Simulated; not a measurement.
# I2Mo6S6, a composed functional: a self-consistent calculation at fixed positions

Program: an electronic-structure code (development build), plane waves with its own PAW datasets. The cell is a known structure type with other elements put in, at an estimated volume. It was generated, and needn't be a real material.

## Input

Lengths are in Å, energies in eV and positions fractional. Keys for the starting density, mixing and convergence are left out.

```yaml
crystal:
  lattice:
    - [6.647202, 0.0, 0.0]
    - [-0.513438, 6.627341, 0.0]
    - [-0.513438, -0.554755, 6.604087]
  atoms:
    - { symbol: I, position: [0.18894, 0.18894, 0.18894] }
    - { symbol: I, position: [0.81106, 0.81106, 0.81106] }
    - { symbol: Mo, position: [0.22024, 0.40792, 0.54803] }
    - { symbol: Mo, position: [0.54803, 0.22024, 0.40792] }
    - { symbol: Mo, position: [0.40792, 0.54803, 0.22024] }
    - { symbol: Mo, position: [0.77976, 0.59208, 0.45197] }
    - { symbol: Mo, position: [0.45197, 0.77976, 0.59208] }
    - { symbol: Mo, position: [0.59208, 0.45197, 0.77976] }
    - { symbol: S, position: [0.37551, 0.13347, 0.7199] }
    - { symbol: S, position: [0.7199, 0.37551, 0.13347] }
    - { symbol: S, position: [0.13347, 0.7199, 0.37551] }
    - { symbol: S, position: [0.62449, 0.86653, 0.2801] }
    - { symbol: S, position: [0.2801, 0.62449, 0.86653] }
    - { symbol: S, position: [0.86653, 0.2801, 0.62449] }
kpoints:
  mp_grid: { grid: [3, 3, 3], shift: [0.5, 0.5, 0.5] }
magnetization:
  spin_polarized: false
scf:
  occupations: { method: fermi_dirac }
  lower_state_search: "off"
hamiltonian:
  pseudopotentials: { kind: paw }
  xc: { exchange: slater, correlation: lda }
total_charge: -1
basis:
  ecutwfc: 420
```

## Result

- Free energy: -48984.5520 eV per cell, -3498.8966 eV per atom (its zero depends on the PAW datasets)
- Energy extrapolated to zero smearing: -48984.4672 eV per cell
- Valence electrons: 155
- k-points at the start of the run: 6
- Spin: not polarised

Electrons near each atom are the smooth valence density's integral over a sphere (radii in Å: I 1.40, Mo 1.40, S 1.32). The spheres may overlap, only waves up to 11 Å⁻¹ are summed, and the values aren't ionic charges.

| Atom | Electrons |
|---|---|
| I 1 | 15.26 |
| I 2 | 15.26 |
| Mo 3 | 12.90 |
| Mo 4 | 12.90 |
| Mo 5 | 12.90 |
| Mo 6 | 12.90 |
| Mo 7 | 12.90 |
| Mo 8 | 12.90 |
| S 9 | 5.48 |
| S 10 | 5.48 |
| S 11 | 5.48 |
| S 12 | 5.48 |
| S 13 | 5.48 |
| S 14 | 5.48 |

Long-wave Fourier components of the smooth valence density, as its integral over the cell times exp(-iG·r), in electrons:

| h k l | d, Å | Re | Im |
|---|---|---|---|
| 1 0 0 | 6.604 | -30.3 | 0.00 |
| 0 0 1 | 6.604 | -30.3 | 0.00 |
| 0 1 0 | 6.604 | -30.3 | 0.00 |
| 1 0 -1 | 4.878 | 27.3 | 0.00 |
| 0 1 -1 | 4.878 | 27.3 | 0.00 |
| 1 -1 0 | 4.878 | 27.3 | 0.00 |
| 0 1 1 | 4.486 | -7.10 | 0.00 |
| 1 0 1 | 4.486 | -7.10 | 0.00 |
| 1 1 0 | 4.486 | -7.10 | 0.00 |
| 1 -1 1 | 3.924 | 13.4 | 0.00 |
| 1 -1 -1 | 3.924 | 13.4 | 0.00 |
| 1 1 -1 | 3.924 | 13.4 | 0.00 |
| 1 1 1 | 3.529 | 5.46 | 0.00 |
| 2 0 0 | 3.302 | -16.9 | 0.00 |

This state isn't known to be the ground state.
